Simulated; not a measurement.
# La2Re2As2O, r2SCAN: a self-consistent calculation at fixed positions

Program: an electronic-structure code (development build), plane waves with its own PAW datasets. The cell is a crystal's, with a point defect. It was generated, and needn't be a real material.

## Input

Lengths are in Å, energies in eV and positions fractional. Keys for the starting density, mixing and convergence are left out.

```yaml
crystal:
  lattice:
    - [4.13277, 0.016299, 0.004025]
    - [0.016299, 4.073049, -0.005326]
    - [0.008951, -0.011842, 9.052469]
  atoms:
    - { symbol: La, position: [0.263078, 0.252023, 0.130903] }
    - { symbol: La, position: [0.733846, 0.747726, 0.864845] }
    - { symbol: Re, position: [0.7584, 0.241516, 0.50025] }
    - { symbol: Re, position: [0.243468, 0.746998, 0.495879] }
    - { symbol: As, position: [0.24527, 0.244926, 0.672216] }
    - { symbol: As, position: [0.73453, 0.748766, 0.329201] }
    - { symbol: O, position: [0.246857, 0.762397, 0.004997] }
kpoints:
  mp_grid: { grid: [4, 5, 2], shift: [0.5, 0.0, 0.0] }
magnetization:
  spin_polarized: false
scf:
  occupations: { method: fermi_dirac }
  lower_state_search: "off"
hamiltonian:
  pseudopotentials: { kind: paw }
  xc: r2scan
basis:
  ecutwfc: 500
```

## Result

- Free energy: -44594.0790 eV per cell, -6370.5827 eV per atom (its zero depends on the PAW datasets)
- Energy extrapolated to zero smearing: -44594.0232 eV per cell
- Valence electrons: 88
- k-points at the start of the run: 20
- Spin: not polarised

Electrons near each atom are the smooth valence density's integral over a sphere (radii in Å: La 1.40, Re 1.40, As 1.40, O 0.95). The spheres may overlap, only waves up to 11 Å⁻¹ are summed, and the values aren't ionic charges.

| Atom | Electrons |
|---|---|
| La 1 | 8.22 |
| La 2 | 8.17 |
| Re 3 | 13.63 |
| Re 4 | 13.63 |
| As 5 | 14.36 |
| As 6 | 14.41 |
| O 7 | 5.75 |

Long-wave Fourier components of the smooth valence density, as its integral over the cell times exp(-iG·r), in electrons:

| h k l | d, Å | Re | Im |
|---|---|---|---|
| 0 0 1 | 9.052 | -22.7 | -0.30 |
| 0 0 2 | 4.526 | 13.1 | 0.29 |
| 1 0 0 | 4.133 | -0.82 | -5.19 |
| 0 1 0 | 4.073 | 0.91 | 5.08 |
| 1 0 1 | 3.762 | 10.4 | -3.99 |
| 1 0 -1 | 3.757 | -12.7 | -6.32 |
| 0 1 -1 | 3.718 | -12.6 | 4.32 |
| 0 1 1 | 3.711 | 12.3 | 5.10 |
| 1 0 2 | 3.055 | -23.5 | -5.73 |
| 1 0 -2 | 3.049 | 26.1 | -3.42 |
| 0 1 -2 | 3.032 | 25.6 | 4.80 |
| 0 1 2 | 3.024 | -24.4 | 4.07 |
| 0 0 3 | 3.018 | 1.72 | -1.57 |
| 1 1 0 | 2.913 | -6.75 | -1.51 |

This state isn't known to be the ground state.
